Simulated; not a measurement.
# Sm2O2, PBE: a self-consistent calculation at fixed positions

Program: an electronic-structure code (development build), plane waves with its own PAW datasets. The cell is a known structure type with other elements put in, at an estimated volume. It was generated, and needn't be a real material.

## Input

Lengths are in Å, energies in eV and positions fractional. Keys for the starting density, mixing and convergence are left out.

```yaml
crystal:
  lattice:
    - [5.21320664, 2.60660332, 2.60660332]
    - [2.60660332, 5.21320664, 2.60660332]
    - [2.60660332, 2.60660332, 5.21320664]
  atoms:
    - { symbol: Sm, position: [0.0, 0.0, 0.0], spin: 6.0 }
    - { symbol: Sm, position: [0.5, 0.5, 0.5], spin: 6.0 }
    - { symbol: O, position: [0.25, 0.25, 0.25] }
    - { symbol: O, position: [0.75, 0.75, 0.75] }
kpoints:
  mp_grid: { grid: [6, 6, 6], shift: [0.0, 0.0, 0.0] }
magnetization:
  spin_polarized: true
scf:
  occupations: { method: fermi_dirac }
hamiltonian:
  pseudopotentials: { kind: paw }
  xc: pbe
basis:
  ecutwfc: 420
```

## Result

- Free energy: -17630.2485 eV per cell, -4407.5621 eV per atom (its zero depends on the PAW datasets)
- Energy extrapolated to zero smearing: -17630.0315 eV per cell
- Valence electrons: 44
- k-points at the start of the run: 32
- Spin: collinear
- Total spin moment of the cell: about 11.9 μB

Electrons near each atom are the smooth valence density's integral over a sphere (radii in Å: Sm 1.40, O 0.95). The spheres may overlap, only waves up to 11 Å⁻¹ are summed, and the values aren't ionic charges. The spin moments are the program's own, from other spheres that don't overlap.

| Atom | Electrons | Spin moment, μB |
|---|---|---|
| Sm 1 | 13.79 | 5.58 |
| Sm 2 | 13.79 | 5.58 |
| O 3 | 5.58 | -0.08 |
| O 4 | 5.58 | -0.08 |

Long-wave Fourier components of the smooth valence density, as its integral over the cell times exp(-iG·r), in electrons:

| h k l | d, Å | Re | Im |
|---|---|---|---|
| 0 1 1 | 3.010 | 8.57 | 0.00 |
| 1 0 1 | 3.010 | 8.57 | 0.00 |
| 1 1 0 | 3.010 | 8.57 | 0.00 |
| 2 2 2 | 3.010 | 8.57 | 0.00 |
| 1 1 2 | 2.607 | 23.4 | 0.00 |
| 1 2 1 | 2.607 | 23.4 | 0.00 |
| 2 1 1 | 2.607 | 23.4 | 0.00 |
| 0 1 -1 | 1.843 | 14.1 | 0.00 |
| 1 0 -1 | 1.843 | 14.1 | 0.00 |
| 1 -1 0 | 1.843 | 14.1 | 0.00 |
| 2 3 3 | 1.843 | 14.1 | 0.00 |
| 3 2 3 | 1.843 | 14.1 | 0.00 |
| 3 3 2 | 1.843 | 14.1 | 0.00 |
| 1 2 3 | 1.572 | 2.29 | 0.00 |

This state isn't known to be the ground state. An open f shell has many self-consistent states, and a run often ends in a higher one.
